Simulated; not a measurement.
# AgRe2Ti, PBE: a self-consistent calculation at fixed positions

Program: an electronic-structure code (development build), plane waves with its own PAW datasets. The cell is a known structure type with other elements put in, at an estimated volume. It was generated, and needn't be a real material.

## Input

Lengths are in Å, energies in eV and positions fractional. Keys for the starting density, mixing and convergence are left out.

```yaml
crystal:
  lattice:
    - [3.752481, 0.0, 0.0]
    - [0.0, 3.752481, 0.0]
    - [0.0, 0.0, 3.671102]
  atoms:
    - { symbol: Ag, position: [0.0, 0.0, 0.0] }
    - { symbol: Re, position: [0.0, 0.5, 0.5] }
    - { symbol: Re, position: [0.5, 0.0, 0.5] }
    - { symbol: Ti, position: [0.5, 0.5, 0.0] }
kpoints:
  mp_grid: { grid: [5, 5, 5], shift: [0.5, 0.5, 0.5] }
magnetization:
  spin_polarized: false
scf:
  occupations: { method: gaussian, width: 0.0163 }
  lower_state_search: "off"
hamiltonian:
  pseudopotentials: { kind: paw }
  xc: pbe
basis:
  ecutwfc: 420
```

## Result

- Free energy: -31823.7024 eV per cell, -7955.9256 eV per atom (its zero depends on the PAW datasets)
- Energy extrapolated to zero smearing: -31823.7021 eV per cell
- Valence electrons: 61
- k-points at the start of the run: 18
- Spin: not polarised

Electrons near each atom are the smooth valence density's integral over a sphere (radii in Å: Ag 1.40, Re 1.40, Ti 1.40). The spheres may overlap, only waves up to 11 Å⁻¹ are summed, and the values aren't ionic charges.

| Atom | Electrons |
|---|---|
| Ag 1 | 19.04 |
| Re 2 | 14.23 |
| Re 3 | 14.23 |
| Ti 4 | 11.82 |

Long-wave Fourier components of the smooth valence density, as its integral over the cell times exp(-iG·r), in electrons:

| h k l | d, Å | Re | Im |
|---|---|---|---|
| 0 1 0 | 3.752 | 5.75 | 0.00 |
| 1 0 0 | 3.752 | 5.75 | 0.00 |
| 0 0 1 | 3.671 | 2.88 | 0.00 |
| 1 1 0 | 2.653 | 3.69 | 0.00 |
| 1 -1 0 | 2.653 | 3.69 | 0.00 |
| 0 1 1 | 2.624 | 4.75 | 0.00 |
| 0 1 -1 | 2.624 | 4.75 | 0.00 |
| 1 0 1 | 2.624 | 4.75 | 0.00 |
| 1 0 -1 | 2.624 | 4.75 | 0.00 |
| 1 1 1 | 2.151 | 24.7 | 0.00 |
| 1 1 -1 | 2.151 | 24.7 | 0.00 |
| 1 -1 1 | 2.151 | 24.7 | 0.00 |
| 1 -1 -1 | 2.151 | 24.7 | 0.00 |
| 0 2 0 | 1.876 | 19.9 | 0.00 |

This state isn't known to be the ground state.
